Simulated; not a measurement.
# NaSr11S12, PBE: a self-consistent calculation at fixed positions

Program: an electronic-structure code (development build), plane waves with its own PAW datasets. The cell is a crystal's, with a point defect. It was generated, and needn't be a real material.

## Input

Lengths are in Å, energies in eV and positions fractional. Keys for the starting density, mixing and convergence are left out.

```yaml
crystal:
  lattice:
    - [0.0, 5.97767887, 5.97767887]
    - [5.97767887, 0.0, 5.97767887]
    - [8.9665183, 8.9665183, 0.0]
  atoms:
    - { symbol: Na, position: [0.0, 0.0, 0.0] }
    - { symbol: Sr, position: [0.0, 0.0, 0.333333333] }
    - { symbol: Sr, position: [0.0, 0.0, 0.666666667] }
    - { symbol: Sr, position: [0.0, 0.5, 0.0] }
    - { symbol: Sr, position: [0.0, 0.5, 0.333333333] }
    - { symbol: Sr, position: [0.0, 0.5, 0.666666667] }
    - { symbol: Sr, position: [0.5, 0.0, 0.0] }
    - { symbol: Sr, position: [0.5, 0.0, 0.333333333] }
    - { symbol: Sr, position: [0.5, 0.0, 0.666666667] }
    - { symbol: Sr, position: [0.5, 0.5, 0.0] }
    - { symbol: Sr, position: [0.5, 0.5, 0.333333333] }
    - { symbol: Sr, position: [0.5, 0.5, 0.666666667] }
    - { symbol: S, position: [0.25, 0.25, 0.166666667] }
    - { symbol: S, position: [0.25, 0.25, 0.5] }
    - { symbol: S, position: [0.25, 0.25, 0.833333333], spin: 0.1667 }
    - { symbol: S, position: [0.25, 0.75, 0.166666667], spin: 0.1667 }
    - { symbol: S, position: [0.25, 0.75, 0.5] }
    - { symbol: S, position: [0.25, 0.75, 0.833333333], spin: 0.1667 }
    - { symbol: S, position: [0.75, 0.25, 0.166666667], spin: 0.1667 }
    - { symbol: S, position: [0.75, 0.25, 0.5] }
    - { symbol: S, position: [0.75, 0.25, 0.833333333], spin: 0.1667 }
    - { symbol: S, position: [0.75, 0.75, 0.166666667], spin: 0.1667 }
    - { symbol: S, position: [0.75, 0.75, 0.5] }
    - { symbol: S, position: [0.75, 0.75, 0.833333333] }
kpoints:
  mp_grid: { grid: [3, 3, 2], shift: [0.5, 0.5, 0.5] }
magnetization:
  spin_polarized: true
scf:
  occupations: { method: fermi_dirac, width: 0.0536 }
hamiltonian:
  pseudopotentials: { kind: paw }
  xc: pbe
basis:
  ecutwfc: 420
```

## Result

- Free energy: -51345.7810 eV per cell, -2139.4075 eV per atom (its zero depends on the PAW datasets)
- Energy extrapolated to zero smearing: -51345.7314 eV per cell
- Valence electrons: 191
- k-points at the start of the run: 6
- Spin: collinear, with every site's spin moment under 0.01 μB

Electrons near each atom are the smooth valence density's integral over a sphere (radii in Å: Na 1.40, Sr 1.40, S 1.32). The spheres may overlap, only waves up to 11 Å⁻¹ are summed, and the values aren't ionic charges.

| Atom | Electrons |
|---|---|
| Na 1 | 8.22 |
| Sr 2 | 8.05 |
| Sr 3 | 8.05 |
| Sr 4 | 8.05 |
| Sr 5 | 8.05 |
| Sr 6 | 8.05 |
| Sr 7 | 8.05 |
| Sr 8 | 8.05 |
| Sr 9 | 8.05 |
| Sr 10 | 8.05 |
| Sr 11 | 8.06 |
| Sr 12 | 8.06 |
| S 13 | 5.37 |
| S 14 | 5.37 |
| S 15 | 5.33 |
| S 16 | 5.33 |
| S 17 | 5.37 |
| S 18 | 5.33 |
| S 19 | 5.33 |
| S 20 | 5.37 |
| S 21 | 5.33 |
| S 22 | 5.33 |
| S 23 | 5.37 |
| S 24 | 5.37 |

Long-wave Fourier components of the smooth valence density, as its integral over the cell times exp(-iG·r), in electrons:

| h k l | d, Å | Re | Im |
|---|---|---|---|
| 0 0 1 | 10.354 | -0.44 | 0.00 |
| 1 1 1 | 7.321 | -0.06 | 0.00 |
| 0 1 1 | 6.902 | 0.06 | 0.00 |
| 1 0 1 | 6.902 | 0.06 | 0.00 |
| 1 1 0 | 5.978 | 0.32 | 0.00 |
| 1 1 2 | 5.978 | 0.25 | 0.00 |
| 0 0 2 | 5.177 | 0.50 | 0.00 |
| 0 1 -1 | 5.022 | 0.64 | 0.00 |
| 1 0 -1 | 5.022 | 0.64 | 0.00 |
| 0 1 2 | 5.022 | 0.71 | 0.00 |
| 1 0 2 | 5.022 | 0.71 | 0.00 |
| 1 -1 0 | 4.227 | 1.09 | 0.00 |
| 1 1 -1 | 4.227 | 1.10 | 0.00 |
| 1 1 3 | 4.227 | 1.10 | 0.00 |

This state isn't known to be the ground state.
